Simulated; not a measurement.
# Ba2CuBrO2, HSE06: a self-consistent calculation at fixed positions

Program: an electronic-structure code (development build), plane waves with its own PAW datasets. The cell is strained, with displaced atoms. It was generated, and needn't be a real material.

## Input

Lengths are in Å, energies in eV and positions fractional. Keys for the starting density, mixing and convergence are left out.

```yaml
crystal:
  lattice:
    - [4.155381, 0.066273, -0.058935]
    - [-2.020296, 3.677111, 0.011503]
    - [-2.193549, 1.156101, 9.640867]
  atoms:
    - { symbol: Ba, position: [0.736753, 0.242631, 0.243] }
    - { symbol: Ba, position: [0.264259, 0.734933, 0.760754] }
    - { symbol: Cu, position: [0.4767, 0.452018, 0.494163] }
    - { symbol: Br, position: [0.001787, 0.974332, 0.986722] }
    - { symbol: O, position: [0.425337, 0.57165, 0.320797] }
    - { symbol: O, position: [0.559177, 0.440405, 0.68188] }
kpoints:
  mp_grid: { grid: [4, 4, 1], shift: [0, 0, 0] }
magnetization:
  spin_polarized: false
scf:
  occupations: { method: fermi_dirac }
hamiltonian:
  pseudopotentials: { kind: paw }
  xc: hse06
basis:
  ecutwfc: 420
```

## Result

The hybrid ran on the mesh above. Its free energy and density were then corrected to a 5×5×2 mesh, by adding the change that a PBE run showed between the two meshes.

- Free energy: -22459.7406 eV per cell, -3743.2901 eV per atom (its zero depends on the PAW datasets)
- Valence electrons: 58
- k-points at the start of the run: 10
- Spin: not polarised

Electrons near each atom are the smooth valence density's integral over a sphere (radii in Å: Ba 1.40, Cu 1.40, Br 1.40, O 0.95). The spheres may overlap, only waves up to 11 Å⁻¹ are summed, and the values aren't ionic charges.

| Atom | Electrons |
|---|---|
| Ba 1 | 7.41 |
| Ba 2 | 7.43 |
| Cu 3 | 19.57 |
| Br 4 | 6.17 |
| O 5 | 5.79 |
| O 6 | 5.71 |

Long-wave Fourier components of the smooth valence density, as its integral over the cell times exp(-iG·r), in electrons:

| h k l | d, Å | Re | Im |
|---|---|---|---|
| 0 0 1 | 9.614 | -16.0 | -0.06 |
| 0 0 2 | 4.807 | 2.21 | 2.50 |
| 0 1 0 | 3.683 | -20.8 | -3.70 |
| 1 0 0 | 3.630 | -21.8 | -2.81 |
| 1 0 -1 | 3.584 | 17.9 | 1.70 |
| 0 1 1 | 3.584 | 16.9 | 5.25 |
| 1 -1 -1 | 3.558 | -20.8 | 1.06 |
| 1 -1 0 | 3.455 | 16.8 | -1.82 |
| 0 1 -1 | 3.310 | 26.4 | 4.91 |
| 1 0 1 | 3.235 | 26.0 | 2.87 |
| 1 -1 -2 | 3.229 | 26.9 | -4.76 |
| 0 0 3 | 3.205 | -3.81 | -1.05 |
| 1 0 -2 | 3.140 | -9.26 | -1.47 |
| 0 1 2 | 3.107 | -8.77 | -4.61 |

This state isn't known to be the ground state.
